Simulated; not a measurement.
# Gd5Si3, a composed functional: a self-consistent calculation at fixed positions

Program: an electronic-structure code (development build), plane waves with its own PAW datasets. The system is an isolated atom, molecule or cluster in a periodic box.

## Input

Lengths are in Å, energies in eV and positions fractional. Keys for the starting density, mixing and convergence are left out.

```yaml
crystal:
  lattice:
    - [13.971846, 0.0, 0.0]
    - [0.0, 13.971846, 0.0]
    - [0.0, 0.0, 13.971846]
  atoms:
    - { symbol: Gd, position: [0.342702953, 0.36590313, 0.494960919] }
    - { symbol: Gd, position: [0.421296051, 0.5, 0.694924448] }
    - { symbol: Si, position: [0.5, 0.5, 0.5] }
    - { symbol: Gd, position: [0.342702953, 0.63409687, 0.494960919] }
    - { symbol: Si, position: [0.541125585, 0.36590313, 0.398498513] }
    - { symbol: Gd, position: [0.619829533, 0.36590313, 0.603501123] }
    - { symbol: Si, position: [0.541125585, 0.63409687, 0.398498513] }
    - { symbol: Gd, position: [0.619829533, 0.63409687, 0.603501123] }
kpoints:
  mp_grid: { grid: [1, 1, 1], shift: [0.0, 0.0, 0.0] }
magnetization:
  spin_polarized: false
scf:
  occupations: { method: fermi_dirac }
  lower_state_search: "off"
hamiltonian:
  pseudopotentials: { kind: paw }
  xc:
    exchange: { pbe: { weight: 1.0, kappa: 0.598, mu: 0.1868 } }
    correlation: pbe
basis:
  ecutwfc: 420
```

## Result

- Free energy: -48282.6221 eV per cell, -6035.3278 eV per atom (its zero depends on the PAW datasets)
- Energy extrapolated to zero smearing: -48280.2312 eV per cell
- Valence electrons: 102
- k-points at the start of the run: 1
- Spin: not polarised

Electrons near each atom are the smooth valence density's integral over a sphere (radii in Å: Gd 1.40, Si 1.40). The spheres may overlap, only waves up to 11 Å⁻¹ are summed, and the values aren't ionic charges.

| Atom | Electrons |
|---|---|
| Gd 1 | 15.82 |
| Gd 2 | 15.84 |
| Si 3 | 3.52 |
| Gd 4 | 15.82 |
| Si 5 | 2.96 |
| Gd 6 | 15.82 |
| Si 7 | 2.96 |
| Gd 8 | 15.82 |

Long-wave Fourier components of the smooth valence density, as its integral over the cell times exp(-iG·r), in electrons:

| h k l | d, Å | Re | Im |
|---|---|---|---|
| 0 0 1 | 13.972 | -78.3 | 31.4 |
| 0 1 0 | 13.972 | -72.8 | 0.00 |
| 1 0 0 | 13.972 | -71.4 | -11.4 |
| 0 1 1 | 9.880 | 53.7 | -25.8 |
| 0 1 -1 | 9.880 | 53.7 | 25.8 |
| 1 0 1 | 9.880 | 46.8 | -12.9 |
| 1 0 -1 | 9.880 | 58.5 | 34.8 |
| 1 1 0 | 9.880 | 52.0 | 10.1 |
| 1 -1 0 | 9.880 | 52.0 | 10.1 |
| 1 1 1 | 8.067 | -35.1 | 12.0 |
| 1 1 -1 | 8.067 | -38.2 | -28.2 |
| 1 -1 1 | 8.067 | -35.1 | 12.0 |
| 1 -1 -1 | 8.067 | -38.2 | -28.2 |
| 0 0 2 | 6.986 | 33.0 | -32.5 |

This state isn't known to be the ground state.
